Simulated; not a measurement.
# OC3BH7, r2SCAN50: a self-consistent calculation at fixed positions

Program: an electronic-structure code (development build), plane waves with its own PAW datasets. The system is an isolated atom, molecule or cluster in a periodic box.

## Input

Lengths are in Å, energies in eV and positions fractional. Keys for the starting density, mixing and convergence are left out.

```yaml
crystal:
  lattice:
    - [11.802201, 0.0, 0.0]
    - [0.0, 13.46709, 0.0]
    - [0.0, 0.0, 13.549804]
  atoms:
    - { symbol: O, position: [0.460345772, 0.336940545, 0.382369449] }
    - { symbol: C, position: [0.446631979, 0.425008533, 0.382234584] }
    - { symbol: B, position: [0.516863505, 0.495633496, 0.454711225] }
    - { symbol: C, position: [0.454976067, 0.56404076, 0.534314458] }
    - { symbol: C, position: [0.541635528, 0.607643822, 0.604283441] }
    - { symbol: H, position: [0.384471389, 0.456637701, 0.334883731] }
    - { symbol: H, position: [0.615528611, 0.495385152, 0.449427091] }
    - { symbol: H, position: [0.396393095, 0.517655623, 0.573869784] }
    - { symbol: H, position: [0.409978379, 0.62146962, 0.496850258] }
    - { symbol: H, position: [0.498825871, 0.639482605, 0.665116269] }
    - { symbol: H, position: [0.598522536, 0.550804108, 0.627672906] }
    - { symbol: H, position: [0.589365119, 0.663059455, 0.567051192] }
kpoints:
  mp_grid: { grid: [1, 1, 1], shift: [0, 0, 0] }
magnetization:
  spin_polarized: false
scf:
  occupations: { method: fermi_dirac, width: 0.0231 }
hamiltonian:
  pseudopotentials: { kind: paw }
  xc: r2scan50
basis:
  ecutwfc: 500
```

## Result

- Free energy: -1589.1501 eV per cell, -132.4292 eV per atom (its zero depends on the PAW datasets)
- Valence electrons: 28
- k-points at the start of the run: 1
- Spin: not polarised

Electrons near each atom are the smooth valence density's integral over a sphere (radii in Å: O 0.95, C 1.06, B 1.15, H 0.66). The spheres may overlap, only waves up to 11 Å⁻¹ are summed, and the values aren't ionic charges.

| Atom | Electrons |
|---|---|
| O 1 | 6.00 |
| C 2 | 5.14 |
| B 3 | 3.39 |
| C 4 | 4.69 |
| C 5 | 4.76 |
| H 6 | 0.93 |
| H 7 | 0.82 |
| H 8 | 0.90 |
| H 9 | 0.90 |
| H 10 | 0.93 |
| H 11 | 0.92 |
| H 12 | 0.92 |

Long-wave Fourier components of the smooth valence density, as its integral over the cell times exp(-iG·r), in electrons:

| h k l | d, Å | Re | Im |
|---|---|---|---|
| 0 0 1 | 13.550 | -22.3 | -3.03 |
| 0 1 0 | 13.467 | -21.6 | -0.73 |
| 1 0 0 | 11.802 | -25.2 | -2.49 |
| 0 1 1 | 9.552 | 9.46 | 1.64 |
| 0 1 -1 | 9.552 | 25.3 | -1.90 |
| 1 0 1 | 8.900 | 17.3 | 4.59 |
| 1 0 -1 | 8.900 | 22.8 | -0.95 |
| 1 1 0 | 8.876 | 17.0 | 2.68 |
| 1 -1 0 | 8.876 | 21.6 | 0.97 |
| 1 1 1 | 7.425 | -4.83 | -2.19 |
| 1 1 -1 | 7.425 | -23.2 | -0.60 |
| 1 -1 1 | 7.425 | -22.5 | -3.63 |
| 1 -1 -1 | 7.425 | -11.7 | 1.07 |
| 0 0 2 | 6.775 | 9.10 | 3.85 |

This state isn't known to be the ground state.
